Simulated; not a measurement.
# KF3Co, r2SCAN: a self-consistent calculation at fixed positions

Program: an electronic-structure code (development build), plane waves with its own PAW datasets. The cell is strained, with displaced atoms. It was generated, and needn't be a real material.

## Input

Lengths are in Å, energies in eV and positions fractional. Keys for the starting density, mixing and convergence are left out.

```yaml
crystal:
  lattice:
    - [4.063472, 0.074139, 0.021403]
    - [0.074139, 4.110666, -0.007074]
    - [0.021403, -0.007074, 4.112997]
  atoms:
    - { symbol: K, position: [0.991392, 0.005909, 0.998351] }
    - { symbol: F, position: [0.001993, 0.499474, 0.500629] }
    - { symbol: F, position: [0.487621, 0.000633, 0.495776] }
    - { symbol: F, position: [0.496032, 0.496282, 0.99888] }
    - { symbol: Co, position: [0.505598, 0.498963, 0.499882] }
kpoints:
  mp_grid: { grid: [5, 5, 5], shift: [0.5, 0.0, 0.0] }
magnetization:
  spin_polarized: false
scf:
  occupations: { method: fermi_dirac }
  lower_state_search: "off"
hamiltonian:
  pseudopotentials: { kind: paw }
  xc: r2scan
basis:
  ecutwfc: 500
```

## Result

- Free energy: -9105.9973 eV per cell, -1821.1995 eV per atom (its zero depends on the PAW datasets)
- Energy extrapolated to zero smearing: -9105.9540 eV per cell
- Valence electrons: 47
- k-points at the start of the run: 63
- Spin: not polarised

Electrons near each atom are the smooth valence density's integral over a sphere (radii in Å: K 1.40, F 0.96, Co 1.39). The spheres may overlap, only waves up to 11 Å⁻¹ are summed, and the values aren't ionic charges.

| Atom | Electrons |
|---|---|
| K 1 | 7.81 |
| F 2 | 6.73 |
| F 3 | 6.72 |
| F 4 | 6.72 |
| Co 5 | 16.47 |

Long-wave Fourier components of the smooth valence density, as its integral over the cell times exp(-iG·r), in electrons:

| h k l | d, Å | Re | Im |
|---|---|---|---|
| 0 0 1 | 4.113 | -14.0 | -0.04 |
| 0 1 0 | 4.109 | -14.0 | -0.52 |
| 1 0 0 | 4.061 | -13.9 | 0.12 |
| 1 1 0 | 2.942 | 11.8 | -0.36 |
| 0 1 -1 | 2.912 | 11.8 | -0.05 |
| 1 0 1 | 2.905 | 11.7 | 0.37 |
| 0 1 1 | 2.901 | 11.7 | -0.33 |
| 1 0 -1 | 2.875 | 11.6 | 0.00 |
| 1 -1 0 | 2.837 | 11.5 | -0.42 |
| 1 1 1 | 2.399 | 7.13 | 1.10 |
| 1 1 -1 | 2.387 | 7.10 | 0.75 |
| 1 -1 1 | 2.346 | 6.89 | 1.29 |
| 1 -1 -1 | 2.325 | 6.83 | 0.94 |
| 0 0 2 | 2.056 | 25.3 | 0.32 |

This state isn't known to be the ground state.
